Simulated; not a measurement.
# C3OH8, a composed functional: a self-consistent calculation at fixed positions

Program: an electronic-structure code (development build), plane waves with its own PAW datasets. The system is an isolated atom, molecule or cluster in a periodic box.

## Input

Lengths are in Å, energies in eV and positions fractional. Keys for the starting density, mixing and convergence are left out.

```yaml
crystal:
  lattice:
    - [13.560864, 0.0, 0.0]
    - [0.0, 13.724344, 0.0]
    - [0.0, 0.0, 14.592788]
  atoms:
    - { symbol: C, position: [0.471648193, 0.453352772, 0.591485916] }
    - { symbol: O, position: [0.445483321, 0.437104757, 0.49440058] }
    - { symbol: C, position: [0.530835684, 0.467785023, 0.448548394] }
    - { symbol: C, position: [0.560700175, 0.559651533, 0.438635955] }
    - { symbol: H, position: [0.514924851, 0.395362972, 0.606355068] }
    - { symbol: H, position: [0.40012918, 0.44124295, 0.628165839] }
    - { symbol: H, position: [0.501492363, 0.515862751, 0.599476794] }
    - { symbol: H, position: [0.591803274, 0.415731682, 0.474400646] }
    - { symbol: H, position: [0.522343301, 0.434283229, 0.371834161] }
    - { symbol: H, position: [0.59987082, 0.588760791, 0.375280859] }
    - { symbol: H, position: [0.494459463, 0.604637028, 0.449474041] }
    - { symbol: H, position: [0.592539015, 0.578064354, 0.501694036] }
kpoints:
  mp_grid: { grid: [1, 1, 1], shift: [0.0, 0.0, 0.0] }
magnetization:
  spin_polarized: false
scf:
  occupations: { method: gaussian, width: 0.0914 }
  lower_state_search: "off"
hamiltonian:
  pseudopotentials: { kind: paw }
  xc: { exchange: r2scan, correlation: pbe }
basis:
  ecutwfc: 500
```

## Result

- Free energy: -1450.6132 eV per cell, -120.8844 eV per atom (its zero depends on the PAW datasets)
- Energy extrapolated to zero smearing: -1450.6132 eV per cell
- Valence electrons: 26
- k-points at the start of the run: 1
- Spin: not polarised

Electrons near each atom are the smooth valence density's integral over a sphere (radii in Å: C 1.06, O 0.95, H 0.66). The spheres may overlap, only waves up to 11 Å⁻¹ are summed, and the values aren't ionic charges.

| Atom | Electrons |
|---|---|
| C 1 | 4.87 |
| O 2 | 5.96 |
| C 3 | 5.00 |
| C 4 | 4.97 |
| H 5 | 1.00 |
| H 6 | 0.85 |
| H 7 | 1.09 |
| H 8 | 0.84 |
| H 9 | 0.78 |
| H 10 | 0.81 |
| H 11 | 0.87 |
| H 12 | 0.95 |

Long-wave Fourier components of the smooth valence density, as its integral over the cell times exp(-iG·r), in electrons:

| h k l | d, Å | Re | Im |
|---|---|---|---|
| 0 0 1 | 14.593 | -23.1 | -0.84 |
| 0 1 0 | 13.724 | -23.5 | -3.00 |
| 1 0 0 | 13.561 | -23.9 | 0.70 |
| 0 1 1 | 9.998 | 22.3 | 3.35 |
| 0 1 -1 | 9.998 | 19.4 | 1.99 |
| 1 0 1 | 9.934 | 23.2 | 0.09 |
| 1 0 -1 | 9.934 | 19.3 | -1.26 |
| 1 1 0 | 9.646 | 19.9 | 2.35 |
| 1 -1 0 | 9.646 | 23.3 | -3.43 |
| 1 1 1 | 8.047 | -20.8 | -2.57 |
| 1 1 -1 | 8.047 | -14.6 | -1.63 |
| 1 -1 1 | 8.047 | -21.1 | 2.40 |
| 1 -1 -1 | 8.047 | -20.3 | 3.65 |
| 0 0 2 | 7.296 | 15.8 | 1.92 |

This state isn't known to be the ground state.
